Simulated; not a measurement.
# PtSb2, HSE06 with spin-orbit coupling: a self-consistent calculation at fixed positions

Program: an electronic-structure code (development build), plane waves with its own PAW datasets. The cell is a crystal's, with a point defect. It was generated, and needn't be a real material.

## Input

Lengths are in Å, energies in eV and positions fractional. Keys for the starting density, mixing and convergence are left out.

```yaml
crystal:
  lattice:
    - [2.055334, 3.482924, 0.011478]
    - [-2.084275, 3.499633, 0.047876]
    - [-0.048351, 0.045522, 5.385033]
  atoms:
    - { symbol: Pt, position: [0.019534, 0.982414, 0.54513] }
    - { symbol: Sb, position: [0.287489, 0.379598, 0.232643] }
    - { symbol: Sb, position: [0.636522, 0.641387, 0.724539] }
kpoints:
  mp_grid: { grid: [3, 3, 2], shift: [0, 0, 0] }
magnetization:
  noncollinear: true
  spin_orbit: true
scf:
  occupations: { method: fermi_dirac }
hamiltonian:
  pseudopotentials: { kind: paw_fr }
  xc: hse06
basis:
  ecutwfc: 420
```

## Result

The hybrid ran on the mesh above. Its free energy and density were then corrected to a 5×5×4 mesh, by adding the change that a PBE run showed between the two meshes.

- Free energy: -25510.7714 eV per cell, -8503.5905 eV per atom (its zero depends on the PAW datasets)
- Valence electrons: 48
- k-points at the start of the run: 10
- Spin: spinor wavefunctions, with every site's spin moment under 0.01 μB

Electrons near each atom are the smooth valence density's integral over a sphere (radii in Å: Pt 1.40, Sb 1.40). The spheres may overlap, only waves up to 11 Å⁻¹ are summed, and the values aren't ionic charges.

| Atom | Electrons |
|---|---|
| Pt 1 | 17.24 |
| Sb 2 | 12.91 |
| Sb 3 | 13.24 |

Long-wave Fourier components of the smooth valence density, as its integral over the cell times exp(-iG·r), in electrons:

| h k l | d, Å | Re | Im |
|---|---|---|---|
| 0 0 1 | 5.384 | -15.3 | 4.21 |
| 0 1 0 | 3.573 | -1.16 | 2.28 |
| 1 0 0 | 3.548 | 3.52 | -3.70 |
| 1 1 0 | 3.491 | 5.69 | -1.32 |
| 0 1 1 | 3.010 | -23.3 | 0.97 |
| 1 0 -1 | 2.971 | 5.06 | -0.06 |
| 1 0 1 | 2.954 | -24.0 | -1.28 |
| 1 1 1 | 2.952 | 5.54 | 8.13 |
| 0 1 -1 | 2.945 | 2.93 | -6.71 |
| 1 1 -1 | 2.907 | -26.1 | -3.40 |
| 0 0 2 | 2.692 | -7.31 | -9.51 |
| 0 1 2 | 2.175 | 15.5 | -1.37 |
| 1 0 -2 | 2.151 | 11.7 | 2.84 |
| 1 1 2 | 2.149 | 9.36 | -2.29 |

This state isn't known to be the ground state.
